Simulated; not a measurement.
# Ge4Zr2, r2SCAN: a self-consistent calculation at fixed positions

Program: an electronic-structure code (development build), plane waves with its own PAW datasets. The cell is strained, with displaced atoms. It was generated, and needn't be a real material.

## Input

Lengths are in Å, energies in eV and positions fractional. Keys for the starting density, mixing and convergence are left out.

```yaml
crystal:
  lattice:
    - [3.86103, -0.032649, -0.002472]
    - [1.995028, -7.606449, 0.016671]
    - [0.002453, 0.008994, -3.750301]
  atoms:
    - { symbol: Ge, position: [0.741835, 0.453499, 0.634005] }
    - { symbol: Ge, position: [0.2691, 0.513543, 0.226218] }
    - { symbol: Zr, position: [0.99052, 0.812437, 0.746222] }
    - { symbol: Zr, position: [0.856787, 0.1989, 0.237918] }
    - { symbol: Ge, position: [0.519611, 0.129296, 0.731485] }
    - { symbol: Ge, position: [0.503191, 0.907509, 0.319161] }
kpoints:
  mp_grid: { grid: [5, 3, 5], shift: [0.5, 0.5, 0.0] }
magnetization:
  spin_polarized: false
scf:
  occupations: { method: fermi_dirac }
  lower_state_search: "off"
hamiltonian:
  pseudopotentials: { kind: paw }
  xc: r2scan
basis:
  ecutwfc: 500
```

## Result

- Free energy: -25602.0516 eV per cell, -4267.0086 eV per atom (its zero depends on the PAW datasets)
- Energy extrapolated to zero smearing: -25602.0305 eV per cell
- Valence electrons: 80
- k-points at the start of the run: 38
- Spin: not polarised

Electrons near each atom are the smooth valence density's integral over a sphere (radii in Å: Ge 1.40, Zr 1.40). The spheres may overlap, only waves up to 11 Å⁻¹ are summed, and the values aren't ionic charges.

| Atom | Electrons |
|---|---|
| Ge 1 | 13.20 |
| Ge 2 | 13.04 |
| Zr 3 | 10.09 |
| Zr 4 | 10.39 |
| Ge 5 | 13.51 |
| Ge 6 | 13.40 |

Long-wave Fourier components of the smooth valence density, as the integral over the cell of the density times exp(-iG·r), in electrons:

| h k l | d, Å | Re | Im |
|---|---|---|---|
| 0 1 0 | 7.589 | 1.75 | -5.23 |
| 0 2 0 | 3.795 | 12.2 | 4.10 |
| 1 1 0 | 3.757 | -0.38 | 7.87 |
| 0 0 1 | 3.750 | -11.1 | -1.74 |
| 1 0 0 | 3.726 | -11.5 | 7.96 |
| 0 1 -1 | 3.369 | -2.52 | -2.52 |
| 0 1 1 | 3.356 | 3.85 | 2.43 |
| 1 2 0 | 3.095 | -15.8 | -2.88 |
| 1 -1 0 | 3.044 | -18.3 | -0.68 |
| 0 2 -1 | 2.674 | -10.0 | -0.01 |
| 0 2 1 | 2.661 | -0.63 | -12.8 |
| 1 1 1 | 2.654 | -0.60 | 6.84 |
| 1 1 -1 | 2.654 | 5.39 | 8.98 |
| 1 0 1 | 2.647 | -7.72 | -5.42 |

This state isn't known to be the ground state.
